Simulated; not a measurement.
# MnInNi2, HSE06: a self-consistent calculation at fixed positions

Program: an electronic-structure code (development build), plane waves with its own PAW datasets. The cell is strained, with displaced atoms. It was generated, and needn't be a real material.

## Input

Lengths are in Å, energies in eV and positions fractional. Keys for the starting density, mixing and convergence are left out.

```yaml
crystal:
  lattice:
    - [0.038846, 2.92287, 2.977115]
    - [3.041847, -0.005375, 3.021337]
    - [3.075313, 3.000557, -0.038841]
  atoms:
    - { symbol: Mn, position: [0.460698, 0.577458, 0.421846], spin: 4.5 }
    - { symbol: In, position: [0.095458, 0.006889, 0.916016] }
    - { symbol: Ni, position: [0.161703, 0.334177, 0.245298], spin: 2.0 }
    - { symbol: Ni, position: [0.699308, 0.679566, 0.807452], spin: 2.0 }
kpoints:
  mp_grid: { grid: [3, 3, 3], shift: [0, 0, 0] }
magnetization:
  spin_polarized: true
scf:
  occupations: { method: fermi_dirac }
hamiltonian:
  pseudopotentials: { kind: paw }
  xc: hse06
basis:
  ecutwfc: 420
```

## Result

The hybrid ran on the mesh above. Its free energy and density were then corrected to a 5×5×5 mesh, by adding the change that a PBE run showed between the two meshes.

- Free energy: -21173.8349 eV per cell, -5293.4587 eV per atom (its zero depends on the PAW datasets)
- Valence electrons: 64
- k-points at the start of the run: 14
- Spin: collinear
- Total spin moment of the cell: about 4.6 μB

Electrons near each atom are the smooth valence density's integral over a sphere (radii in Å: Mn 1.40, In 1.40, Ni 1.38). The spheres may overlap, only waves up to 11 Å⁻¹ are summed, and the values aren't ionic charges. The spin moments are the program's own, from other spheres that don't overlap.

| Atom | Electrons | Spin moment, μB |
|---|---|---|
| Mn 1 | 14.51 | 3.83 |
| In 2 | 12.16 | -0.01 |
| Ni 3 | 17.98 | 0.43 |
| Ni 4 | 18.29 | 0.41 |

Long-wave Fourier components of the smooth valence density, as its integral over the cell times exp(-iG·r), in electrons:

| h k l | d, Å | Re | Im |
|---|---|---|---|
| 0 0 1 | 3.530 | 3.14 | -1.96 |
| 0 1 0 | 3.478 | -15.1 | 5.49 |
| 1 1 1 | 3.469 | 2.51 | -2.66 |
| 1 0 0 | 3.409 | -0.77 | -6.01 |
| 0 1 1 | 3.038 | -8.67 | 9.17 |
| 1 1 0 | 3.018 | -7.50 | -16.9 |
| 1 0 1 | 2.963 | -9.95 | -0.58 |
| 1 1 2 | 2.147 | 32.9 | 8.86 |
| 0 1 -1 | 2.144 | 26.0 | -7.34 |
| 1 2 1 | 2.144 | 30.3 | 0.53 |
| 1 0 -1 | 2.139 | 28.2 | 5.95 |
| 1 -1 0 | 2.096 | 26.0 | 11.0 |
| 2 1 1 | 2.085 | 27.7 | 13.9 |
| 0 1 2 | 1.843 | -2.08 | -0.40 |

This state isn't known to be the ground state.
